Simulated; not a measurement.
# BiN2Th2, HSE06: a self-consistent calculation at fixed positions

Program: an electronic-structure code (development build), plane waves with its own PAW datasets. The cell is strained, with displaced atoms. It was generated, and needn't be a real material.

## Input

Lengths are in Å, energies in eV and positions fractional. Keys for the starting density, mixing and convergence are left out.

```yaml
crystal:
  lattice:
    - [-0.043891, 4.021166, 0.044635]
    - [4.104298, -0.043891, -0.011649]
    - [2.049671, 1.914045, -6.843854]
  atoms:
    - { symbol: Bi, position: [0.993987, 0.857936, 0.066629] }
    - { symbol: "N", position: [0.220066, 0.803245, 0.505695] }
    - { symbol: "N", position: [0.762731, 0.214969, 0.493319] }
    - { symbol: Th, position: [0.390582, 0.339813, 0.315524] }
    - { symbol: Th, position: [0.652002, 0.670315, 0.66836] }
kpoints:
  mp_grid: { grid: [3, 3, 2], shift: [0, 0, 0] }
magnetization:
  spin_polarized: false
scf:
  occupations: { method: fermi_dirac }
hamiltonian:
  pseudopotentials: { kind: paw }
  xc: hse06
basis:
  ecutwfc: 420
```

## Result

The hybrid ran on the mesh above. Its free energy and density were then corrected to a 5×5×3 mesh, by adding the change that a PBE run showed between the two meshes.

- Free energy: -39645.8819 eV per cell, -7929.1764 eV per atom (its zero depends on the PAW datasets)
- Valence electrons: 49
- k-points at the start of the run: 10
- Spin: not polarised

Electrons near each atom are the smooth valence density's integral over a sphere (radii in Å: Bi 1.40, N 1.02, Th 1.40). The spheres may overlap, only waves up to 11 Å⁻¹ are summed, and the values aren't ionic charges.

| Atom | Electrons |
|---|---|
| Bi 1 | 12.99 |
| N 2 | 5.02 |
| N 3 | 5.04 |
| Th 4 | 8.74 |
| Th 5 | 8.67 |

Long-wave Fourier components of the smooth valence density, as the integral over the cell of the density times exp(-iG·r), in electrons:

| h k l | d, Å | Re | Im |
|---|---|---|---|
| 0 0 1 | 6.859 | -6.00 | -5.81 |
| 0 1 1 | 3.937 | -0.04 | 4.73 |
| 0 1 0 | 3.926 | 2.70 | 7.97 |
| 1 0 0 | 3.881 | 3.31 | 1.47 |
| 1 0 1 | 3.835 | 4.53 | -3.37 |
| 0 0 2 | 3.429 | 8.09 | -7.26 |
| 0 1 2 | 3.062 | 18.6 | 0.89 |
| 1 0 -1 | 3.052 | 13.5 | 2.05 |
| 0 1 -1 | 3.046 | 8.25 | 7.16 |
| 1 0 2 | 2.987 | 13.4 | -5.85 |
| 1 -1 0 | 2.903 | 5.61 | -7.19 |
| 1 1 1 | 2.841 | 6.46 | 2.86 |
| 1 -1 -1 | 2.692 | 10.6 | -2.06 |
| 1 -1 1 | 2.655 | 4.17 | -5.60 |

This state isn't known to be the ground state.
